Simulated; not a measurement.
# K4Ag2S8Nb2, PBEsol: a self-consistent calculation at fixed positions

Program: an electronic-structure code (development build), plane waves with its own PAW datasets. The cell is a slab in vacuum. It was generated, and needn't be a real material.

## Input

Lengths are in Å, energies in eV and positions fractional. Keys for the starting density, mixing and convergence are left out.

```yaml
crystal:
  lattice:
    - [10.922212, 0.0, 0.0]
    - [3.023173, 11.818438, 0.0]
    - [0.0, 0.0, 17.0302593]
  atoms:
    - { symbol: K, position: [0.324437, 0.123184, 0.4350022] }
    - { symbol: K, position: [0.463306, 0.425995, 0.52146304] }
    - { symbol: K, position: [0.083743, 0.929914, 0.56562763] }
    - { symbol: K, position: [0.929808, 0.629144, 0.48763739] }
    - { symbol: Ag, position: [0.596536, 0.80307, 0.58108228] }
    - { symbol: Ag, position: [0.800465, 0.260543, 0.41891772] }
    - { symbol: S, position: [0.032996, 0.146748, 0.43222805] }
    - { symbol: S, position: [0.626581, 0.151766, 0.4393484] }
    - { symbol: S, position: [0.805412, 0.411096, 0.53392682] }
    - { symbol: S, position: [0.15009, 0.397692, 0.5021676] }
    - { symbol: S, position: [0.394393, 0.918521, 0.5659434] }
    - { symbol: S, position: [0.768481, 0.913022, 0.56087594] }
    - { symbol: S, position: [0.599075, 0.648515, 0.47192793] }
    - { symbol: S, position: [0.261567, 0.658555, 0.50309965] }
    - { symbol: Nb, position: [0.402662, 0.777093, 0.47607857] }
    - { symbol: Nb, position: [0.002039, 0.273906, 0.52589643] }
kpoints:
  mp_grid: { grid: [2, 2, 1], shift: [0.0, 0.5, 0.0] }
magnetization:
  spin_polarized: false
scf:
  occupations: { method: fermi_dirac }
hamiltonian:
  pseudopotentials: { kind: paw }
  xc: pbesol
basis:
  ecutwfc: 420
efield:
  axis: 3
  dipole_correction: true
```

## Result

- Free energy: -37181.5341 eV per cell, -2323.8459 eV per atom (its zero depends on the PAW datasets)
- Energy extrapolated to zero smearing: -37181.2834 eV per cell
- Valence electrons: 148
- k-points at the start of the run: 2
- Spin: not polarised

Electrons near each atom are the smooth valence density's integral over a sphere (radii in Å: K 1.40, Ag 1.40, S 1.32, Nb 1.40). The spheres may overlap, only waves up to 11 Å⁻¹ are summed, and the values aren't ionic charges.

| Atom | Electrons |
|---|---|
| K 1 | 7.80 |
| K 2 | 7.78 |
| K 3 | 7.79 |
| K 4 | 7.78 |
| Ag 5 | 18.07 |
| Ag 6 | 17.94 |
| S 7 | 5.42 |
| S 8 | 4.98 |
| S 9 | 5.21 |
| S 10 | 5.15 |
| S 11 | 5.42 |
| S 12 | 4.98 |
| S 13 | 5.26 |
| S 14 | 5.20 |
| Nb 15 | 11.36 |
| Nb 16 | 11.35 |

Long-wave Fourier components of the smooth valence density, as its integral over the cell times exp(-iG·r), in electrons:

| h k l | d, Å | Re | Im |
|---|---|---|---|
| 0 0 1 | 17.030 | -136 | 1.04 |
| 0 1 0 | 11.818 | 6.16 | -1.55 |
| 1 0 0 | 10.582 | -6.38 | 14.5 |
| 0 1 1 | 9.710 | -24.0 | 4.52 |
| 0 1 -1 | 9.710 | 17.5 | -2.73 |
| 1 1 0 | 9.081 | 3.98 | -40.8 |
| 1 0 1 | 8.988 | 6.83 | -16.4 |
| 1 0 -1 | 8.988 | 3.65 | -6.27 |
| 0 0 2 | 8.515 | 105 | -1.89 |
| 1 1 1 | 8.013 | -2.36 | 25.6 |
| 1 1 -1 | 8.013 | -4.81 | 48.6 |
| 1 -1 0 | 7.062 | -16.5 | 30.6 |
| 0 1 2 | 6.909 | 29.9 | -5.06 |
| 0 1 -2 | 6.909 | -38.3 | 6.68 |

This state isn't known to be the ground state.
